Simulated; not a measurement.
# Fe2Ti2O6, r2SCAN: a self-consistent calculation at fixed positions

Program: an electronic-structure code (development build), plane waves with its own PAW datasets. The cell is strained, with displaced atoms. It was generated, and needn't be a real material.

## Input

Lengths are in Å, energies in eV and positions fractional. Keys for the starting density, mixing and convergence are left out.

```yaml
crystal:
  lattice:
    - [2.669108, 4.284216, 0.032316]
    - [-2.630963, 4.262193, -0.042493]
    - [-2.574652, 1.407965, 4.618069]
  atoms:
    - { symbol: Fe, position: [0.357639, 0.312332, 0.049941] }
    - { symbol: Fe, position: [0.636298, 0.712964, 0.938326] }
    - { symbol: Ti, position: [0.144459, 0.705287, 0.457548] }
    - { symbol: Ti, position: [0.863667, 0.30982, 0.555475] }
    - { symbol: O, position: [0.557758, 0.215992, 0.723718] }
    - { symbol: O, position: [0.189014, 0.849049, 0.718354] }
    - { symbol: O, position: [0.961183, 0.480682, 0.726369] }
    - { symbol: O, position: [0.436723, 0.791568, 0.248888] }
    - { symbol: O, position: [0.776649, 0.170699, 0.282328] }
    - { symbol: O, position: [0.042436, 0.478915, 0.287278] }
kpoints:
  mp_grid: { grid: [4, 5, 4], shift: [0.0, 0.0, 0.5] }
magnetization:
  spin_polarized: false
scf:
  occupations: { method: fermi_dirac }
  lower_state_search: "off"
hamiltonian:
  pseudopotentials: { kind: paw }
  xc: r2scan
basis:
  ecutwfc: 500
```

## Result

- Free energy: -17396.7797 eV per cell, -1739.6780 eV per atom (its zero depends on the PAW datasets)
- Energy extrapolated to zero smearing: -17396.7705 eV per cell
- Valence electrons: 92
- k-points at the start of the run: 40
- Spin: not polarised

Electrons near each atom are the smooth valence density's integral over a sphere (radii in Å: Fe 1.40, Ti 1.40, O 0.95). The spheres may overlap, only waves up to 11 Å⁻¹ are summed, and the values aren't ionic charges.

| Atom | Electrons |
|---|---|
| Fe 1 | 15.44 |
| Fe 2 | 15.43 |
| Ti 3 | 11.89 |
| Ti 4 | 12.75 |
| O 5 | 5.73 |
| O 6 | 5.81 |
| O 7 | 5.88 |
| O 8 | 5.71 |
| O 9 | 5.75 |
| O 10 | 5.81 |

Long-wave Fourier components of the smooth valence density, as its integral over the cell times exp(-iG·r), in electrons:

| h k l | d, Å | Re | Im |
|---|---|---|---|
| 0 0 1 | 4.656 | 2.78 | 1.65 |
| 1 0 0 | 4.331 | -2.42 | -0.55 |
| 0 1 1 | 4.239 | -3.62 | 1.22 |
| 1 1 0 | 4.089 | -3.28 | -0.53 |
| 0 1 0 | 3.819 | -15.4 | -0.88 |
| 1 0 -1 | 3.755 | -19.6 | -1.34 |
| 1 1 1 | 3.641 | -14.0 | 0.13 |
| 1 0 1 | 2.795 | -28.8 | 0.43 |
| 0 1 2 | 2.721 | -25.5 | 1.41 |
| 1 1 -1 | 2.707 | -23.0 | 0.95 |
| 1 -1 -1 | 2.649 | 22.2 | 1.62 |
| 2 1 0 | 2.518 | 21.5 | -2.85 |
| 1 2 1 | 2.500 | 21.2 | -4.68 |
| 0 1 -1 | 2.399 | 0.51 | 0.71 |

This state isn't known to be the ground state.
